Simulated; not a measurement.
# Br6Ru2, PBE: a self-consistent calculation at fixed positions

Program: an electronic-structure code (development build), plane waves with its own PAW datasets. The cell matches entry 1535293 of the Crystallography Open Database, at 0.999 times its volume per atom.

## Input

Lengths are in Å, energies in eV and positions fractional. Keys for the starting density, mixing and convergence are left out.

```yaml
crystal:
  lattice:
    - [6.51842133, 0.0, 0.0]
    - [-3.25921067, 5.6451138, 0.0]
    - [0.0, 0.0, 5.88232176]
  atoms:
    - { symbol: Br, position: [0.31, 0.0, 0.25] }
    - { symbol: Br, position: [0.31, 0.31, 0.75] }
    - { symbol: Br, position: [0.0, 0.31, 0.25] }
    - { symbol: Br, position: [0.69, 0.0, 0.75] }
    - { symbol: Br, position: [0.69, 0.69, 0.25] }
    - { symbol: Br, position: [0.0, 0.69, 0.75] }
    - { symbol: Ru, position: [0.0, 0.0, 0.0], spin: 2, spin_axis: [0.60687, -0.41061, -0.68052] }
    - { symbol: Ru, position: [0.0, 0.0, 0.5], spin: 2, spin_axis: [0.22362, -0.52041, 0.82411] }
kpoints:
  mp_grid: { grid: [3, 3, 3], shift: [0.0, 0.0, 0.0] }
magnetization:
  noncollinear: true
  spin_orbit: false
scf:
  occupations: { method: cold, width: 0.0899 }
hamiltonian:
  pseudopotentials: { kind: paw }
  xc: pbe
basis:
  ecutwfc: 420
```

## Result

- Free energy: -28458.8380 eV per cell, -3557.3547 eV per atom (its zero depends on the PAW datasets)
- Energy extrapolated to zero smearing: -28458.8381 eV per cell
- Valence electrons: 74
- k-points at the start of the run: 6
- Spin: spinor wavefunctions
- Total spin moment of the cell: about (0.2, -0.3, 0.0) μB

Electrons near each atom are the smooth valence density's integral over a sphere (radii in Å: Br 1.40, Ru 1.40). The spheres may overlap, only waves up to 11 Å⁻¹ are summed, and the values aren't ionic charges. The spin moments are the program's own, under a smooth weight round each atom that overlaps its neighbours', so an atom can show some of a neighbour's spin and they needn't add up to the total.

| Atom | Electrons | Spin moment (x, y, z), μB |
|---|---|---|
| Br 1 | 6.11 | 0.01, -0.01, 0.00 |
| Br 2 | 6.11 | 0.01, -0.01, 0.00 |
| Br 3 | 6.11 | 0.01, -0.01, 0.00 |
| Br 4 | 6.11 | 0.01, -0.01, 0.00 |
| Br 5 | 6.11 | 0.01, -0.01, 0.00 |
| Br 6 | 6.11 | 0.01, -0.01, 0.00 |
| Ru 7 | 15.17 | 0.08, -0.09, 0.01 |
| Ru 8 | 15.17 | 0.08, -0.09, 0.01 |

Long-wave Fourier components of the smooth valence density, as its integral over the cell times exp(-iG·r), in electrons:

| h k l | d, Å | Re | Im |
|---|---|---|---|
| 0 1 0 | 5.645 | 30.0 | 0.00 |
| 1 -1 0 | 5.645 | 30.0 | 0.00 |
| 1 0 0 | 5.645 | 30.0 | 0.00 |
| 1 -2 0 | 3.259 | 11.1 | 0.00 |
| 2 -1 0 | 3.259 | 11.1 | 0.00 |
| 1 1 0 | 3.259 | 11.1 | 0.00 |
| 0 0 2 | 2.941 | 2.39 | 0.00 |
| 1 -2 1 | 2.851 | -12.9 | 0.00 |
| 1 -2 -1 | 2.851 | 12.9 | 0.00 |
| 2 -1 1 | 2.851 | 12.9 | 0.00 |
| 2 -1 -1 | 2.851 | -12.9 | 0.00 |
| 1 1 1 | 2.851 | -12.9 | 0.00 |
| 1 1 -1 | 2.851 | 12.9 | 0.00 |
| 0 2 0 | 2.823 | 15.4 | 0.00 |

This state isn't known to be the ground state.
